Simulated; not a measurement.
# AuLi2In, PBE0 with spin-orbit coupling: a self-consistent calculation at fixed positions

Program: an electronic-structure code (development build), plane waves with its own PAW datasets. The cell is a crystal's, with a point defect. It was generated, and needn't be a real material.

## Input

Lengths are in Å, energies in eV and positions fractional. Keys for the starting density, mixing and convergence are left out.

```yaml
crystal:
  lattice:
    - [0.145758, 3.284806, 3.311269]
    - [3.33895, 0.156826, 3.300201]
    - [3.386341, 3.321129, 0.109435]
  atoms:
    - { symbol: Au, position: [0.954006, 0.123717, 0.039482] }
    - { symbol: Li, position: [0.182656, 0.31783, 0.209862] }
    - { symbol: In, position: [0.726986, 0.770233, 0.82374] }
    - { symbol: Li, position: [0.568522, 0.484308, 0.451965] }
kpoints:
  mp_grid: { grid: [3, 3, 3], shift: [0, 0, 0] }
magnetization:
  noncollinear: true
  spin_orbit: true
scf:
  occupations: { method: fermi_dirac }
hamiltonian:
  pseudopotentials: { kind: paw_fr }
  xc: pbe0
basis:
  ecutwfc: 420
```

## Result

The hybrid ran on the mesh above. Its free energy and density were then corrected to a 5×5×5 mesh, by adding the change that a PBE run showed between the two meshes.

- Free energy: -19171.8832 eV per cell, -4792.9708 eV per atom (its zero depends on the PAW datasets)
- Valence electrons: 38
- k-points at the start of the run: 14
- Spin: spinor wavefunctions, with every site's spin moment under 0.01 μB

Electrons near each atom are the smooth valence density's integral over a sphere (radii in Å: Au 1.40, Li 1.40, In 1.40). The spheres may overlap, only waves up to 11 Å⁻¹ are summed, and the values aren't ionic charges.

| Atom | Electrons |
|---|---|
| Au 1 | 18.04 |
| Li 2 | 2.97 |
| In 3 | 11.71 |
| Li 4 | 2.96 |

Long-wave Fourier components of the smooth valence density, as its integral over the cell times exp(-iG·r), in electrons:

| h k l | d, Å | Re | Im |
|---|---|---|---|
| 1 1 1 | 3.917 | 3.85 | -15.7 |
| 0 0 1 | 3.745 | 15.9 | 1.92 |
| 1 0 0 | 3.692 | 10.8 | 11.7 |
| 0 1 0 | 3.672 | 7.92 | -2.98 |
| 0 1 1 | 3.284 | -0.41 | -5.16 |
| 1 1 0 | 3.248 | 2.84 | -6.68 |
| 1 0 1 | 3.219 | 5.23 | 1.57 |
| 1 1 2 | 2.369 | 11.4 | -10.9 |
| 1 2 1 | 2.343 | 8.45 | -12.1 |
| 2 1 1 | 2.329 | 16.1 | -5.29 |
| 1 0 -1 | 2.277 | 14.7 | 6.83 |
| 0 1 -1 | 2.246 | 15.2 | -3.74 |
| 1 -1 0 | 2.235 | 11.7 | 9.16 |
| 1 2 2 | 2.031 | 1.50 | -6.61 |

This state isn't known to be the ground state.
